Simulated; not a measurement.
# Li2GeTeO6, a composed functional: a self-consistent calculation at fixed positions

Program: an electronic-structure code (development build), plane waves with its own PAW datasets. The cell is strained, with displaced atoms. It was generated, and needn't be a real material.

## Input

Lengths are in Å, energies in eV and positions fractional. Keys for the starting density, mixing and convergence are left out.

```yaml
crystal:
  lattice:
    - [2.617304, 4.392618, -0.052463]
    - [-2.514875, 4.333481, -0.080279]
    - [-0.007539, -2.981999, 4.840362]
  atoms:
    - { symbol: Li, position: [0.289565, 0.341325, 0.884053] }
    - { symbol: Li, position: [0.014722, 0.059139, 0.070251] }
    - { symbol: Ge, position: [0.490975, 0.470144, 0.501963] }
    - { symbol: Te, position: [0.865964, 0.84374, 0.506951] }
    - { symbol: O, position: [0.942857, 0.613487, 0.73876] }
    - { symbol: O, position: [0.208897, 0.887318, 0.690634] }
    - { symbol: O, position: [0.637164, 0.201371, 0.724795] }
    - { symbol: O, position: [0.112531, 0.478094, 0.332382] }
    - { symbol: O, position: [0.706816, 0.125321, 0.244411] }
    - { symbol: O, position: [0.437419, 0.759203, 0.25505] }
kpoints:
  mp_grid: { grid: [4, 4, 4], shift: [0.0, 0.5, 0.0] }
magnetization:
  spin_polarized: false
scf:
  occupations: { method: fermi_dirac, width: 0.012 }
  lower_state_search: "off"
hamiltonian:
  pseudopotentials: { kind: paw }
  xc: { exchange: { b88: 0.19, pbe: 0.81 }, correlation: lyp }
basis:
  ecutwfc: 420
```

## Result

- Free energy: -15092.2573 eV per cell, -1509.2257 eV per atom (its zero depends on the PAW datasets)
- Energy extrapolated to zero smearing: -15092.2573 eV per cell
- Valence electrons: 72
- k-points at the start of the run: 32
- Spin: not polarised

Electrons near each atom are the smooth valence density's integral over a sphere (radii in Å: Li 1.40, Ge 1.40, Te 1.40, O 0.95). The spheres may overlap, only waves up to 11 Å⁻¹ are summed, and the values aren't ionic charges.

| Atom | Electrons |
|---|---|
| Li 1 | 3.56 |
| Li 2 | 3.22 |
| Ge 3 | 14.06 |
| Te 4 | 16.30 |
| O 5 | 5.75 |
| O 6 | 6.05 |
| O 7 | 5.85 |
| O 8 | 6.04 |
| O 9 | 5.66 |
| O 10 | 5.58 |

Long-wave Fourier components of the smooth valence density, as its integral over the cell times exp(-iG·r), in electrons:

| h k l | d, Å | Re | Im |
|---|---|---|---|
| 0 0 1 | 4.794 | -25.7 | 1.45 |
| 1 0 0 | 4.260 | -1.13 | 5.99 |
| 1 1 -1 | 4.209 | -3.14 | -13.7 |
| 0 1 0 | 4.159 | -3.19 | 7.49 |
| 1 0 -1 | 3.805 | 2.75 | -10.6 |
| 0 1 -1 | 3.782 | 6.81 | -9.80 |
| 1 1 0 | 3.679 | 9.80 | 18.7 |
| 1 1 -2 | 2.817 | 8.17 | 14.4 |
| 1 0 1 | 2.794 | 2.86 | -1.13 |
| 0 1 1 | 2.745 | 5.70 | -7.24 |
| 1 -1 0 | 2.565 | 4.38 | -1.41 |
| 2 1 -1 | 2.555 | 9.32 | -0.09 |
| 1 2 -1 | 2.504 | 9.59 | 2.24 |
| 0 1 -2 | 2.432 | -6.87 | 10.2 |

This state isn't known to be the ground state.
